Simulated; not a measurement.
# Lu2Rh4, PBE: a self-consistent calculation at fixed positions

Program: an electronic-structure code (development build), plane waves with its own PAW datasets. The cell is disordered. It was generated, and needn't be a real material.

## Input

Lengths are in Å, energies in eV and positions fractional. Keys for the starting density, mixing and convergence are left out.

```yaml
crystal:
  lattice:
    - [4.564232, -0.592857, -0.084111]
    - [1.086165, 4.362145, 0.248725]
    - [-0.42989, 0.33549, 5.400692]
  atoms:
    - { symbol: Lu, position: [0.817282, 0.570394, 0.588031] }
    - { symbol: Lu, position: [0.256975, 0.977776, 0.095114] }
    - { symbol: Rh, position: [0.801901, 0.638883, 0.081615] }
    - { symbol: Rh, position: [0.360734, 0.490218, 0.846252] }
    - { symbol: Rh, position: [0.306353, 0.442751, 0.364267] }
    - { symbol: Rh, position: [0.203631, 0.979975, 0.59202] }
kpoints:
  mp_grid: { grid: [4, 4, 4], shift: [0.0, 0.0, 0.5] }
magnetization:
  spin_polarized: false
scf:
  occupations: { method: fermi_dirac }
  lower_state_search: "off"
hamiltonian:
  pseudopotentials: { kind: paw }
  xc: pbe
basis:
  ecutwfc: 420
```

## Result

- Free energy: -55077.1123 eV per cell, -9179.5187 eV per atom (its zero depends on the PAW datasets)
- Energy extrapolated to zero smearing: -55077.0093 eV per cell
- Valence electrons: 118
- k-points at the start of the run: 32
- Spin: not polarised

Electrons near each atom are the smooth valence density's integral over a sphere (radii in Å: Lu 1.40, Rh 1.40). The spheres may overlap, only waves up to 11 Å⁻¹ are summed, and the values aren't ionic charges.

| Atom | Electrons |
|---|---|
| Lu 1 | 23.21 |
| Lu 2 | 23.25 |
| Rh 3 | 16.39 |
| Rh 4 | 16.61 |
| Rh 5 | 16.60 |
| Rh 6 | 16.49 |

Long-wave Fourier components of the smooth valence density, as the integral over the cell of the density times exp(-iG·r), in electrons:

| h k l | d, Å | Re | Im |
|---|---|---|---|
| 0 0 1 | 5.366 | -1.32 | 1.00 |
| 1 0 0 | 4.542 | 2.41 | -25.4 |
| 0 1 0 | 4.447 | -19.8 | 18.2 |
| 1 0 -1 | 3.686 | -0.06 | -9.44 |
| 0 1 1 | 3.623 | 12.0 | -5.83 |
| 1 1 0 | 3.396 | -11.5 | -24.0 |
| 1 0 1 | 3.283 | -16.4 | -6.88 |
| 0 1 -1 | 3.254 | 14.8 | 14.3 |
| 1 -1 0 | 2.996 | 18.9 | -37.9 |
| 1 1 -1 | 2.875 | 3.22 | -6.43 |
| 1 1 1 | 2.864 | 4.31 | 2.45 |
| 1 -1 -1 | 2.802 | -0.47 | -0.31 |
| 0 0 2 | 2.683 | 17.2 | -27.7 |
| 1 -1 1 | 2.463 | 0.28 | 1.45 |

This state isn't known to be the ground state.
